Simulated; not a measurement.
# Pt6Cr2, a composed functional +U: a self-consistent calculation at fixed positions

Program: an electronic-structure code (development build), plane waves with its own PAW datasets. The cell is strained, with displaced atoms. It was generated, and needn't be a real material.

## Input

Lengths are in Å, energies in eV and positions fractional. Keys for the starting density, mixing and convergence are left out.

```yaml
crystal:
  lattice:
    - [7.653707, -0.019267, -0.042466]
    - [-0.009634, 3.824784, 0.000663]
    - [-0.021233, 0.000663, 3.743533]
  atoms:
    - { symbol: Pt, position: [0.044928, 0.518219, 0.467732] }
    - { symbol: Pt, position: [0.493697, 0.527511, 0.466445] }
    - { symbol: Pt, position: [0.266042, 0.053671, 0.570097] }
    - { symbol: Pt, position: [0.727741, 0.031123, 0.487207] }
    - { symbol: Pt, position: [0.261902, 0.464499, 0.055815] }
    - { symbol: Pt, position: [0.753519, 0.468232, 0.94305] }
    - { symbol: Cr, position: [0.016692, 0.014817, 0.026226] }
    - { symbol: Cr, position: [0.491306, 0.95102, 0.957624] }
kpoints:
  mp_grid: { grid: [3, 5, 5], shift: [0.5, 0.5, 0.5] }
magnetization:
  spin_polarized: false
scf:
  occupations: { method: fermi_dirac, width: 0.1144 }
  lower_state_search: "off"
hamiltonian:
  pseudopotentials: { kind: paw }
  xc: { exchange: r2scan, correlation: pbesol }
  hubbard:
    projectors: all-electron-ortho-atomic
    sites: [{ species: Pt, l: d, u_eff: 7.19 }]
basis:
  ecutwfc: 500
```

## Result

- Free energy: -82052.8529 eV per cell, -10256.6066 eV per atom (its zero depends on the PAW datasets)
- Energy extrapolated to zero smearing: -82052.6121 eV per cell
- Valence electrons: 136
- k-points at the start of the run: 38
- Spin: not polarised

Electrons near each atom are the smooth valence density's integral over a sphere (radii in Å: Pt 1.40, Cr 1.40). The spheres may overlap, only waves up to 11 Å⁻¹ are summed, and the values aren't ionic charges.

| Atom | Electrons |
|---|---|
| Pt 1 | 17.63 |
| Pt 2 | 17.75 |
| Pt 3 | 17.87 |
| Pt 4 | 17.47 |
| Pt 5 | 18.02 |
| Pt 6 | 17.41 |
| Cr 7 | 13.36 |
| Cr 8 | 13.79 |

Eigenvalues of the Hubbard occupation matrices (for one spin):

- Pt 1 5d: 0.88 0.90 0.94 0.95 0.96
- Pt 2 5d: 0.90 0.91 0.92 0.93 0.96
- Pt 3 5d: 0.88 0.92 0.92 0.93 0.96
- Pt 4 5d: 0.89 0.92 0.94 0.94 0.95
- Pt 5 5d: 0.89 0.91 0.92 0.94 0.95
- Pt 6 5d: 0.90 0.92 0.94 0.94 0.96

Long-wave Fourier components of the smooth valence density, as the integral over the cell of the density times exp(-iG·r), in electrons:

| h k l | d, Å | Re | Im |
|---|---|---|---|
| 1 0 0 | 7.653 | -5.54 | -7.32 |
| 2 0 0 | 3.827 | -6.50 | -5.50 |
| 0 1 0 | 3.825 | -5.71 | -6.37 |
| 0 0 1 | 3.743 | -5.19 | 0.30 |
| 1 -1 0 | 3.428 | -0.11 | 6.46 |
| 1 1 0 | 3.414 | -2.88 | -1.33 |
| 1 0 -1 | 3.378 | 5.86 | 5.21 |
| 1 0 1 | 3.348 | -0.26 | -2.96 |
| 2 -1 0 | 2.712 | -1.26 | -12.8 |
| 2 1 0 | 2.698 | -0.16 | 14.5 |
| 2 0 -1 | 2.691 | 0.72 | 12.6 |
| 0 1 1 | 2.676 | 0.26 | 7.76 |
| 0 1 -1 | 2.675 | -1.56 | -7.96 |
| 2 0 1 | 2.661 | -3.52 | -0.12 |

This state isn't known to be the ground state. Spin polarisation was switched off, and a magnetic state may lie much lower.
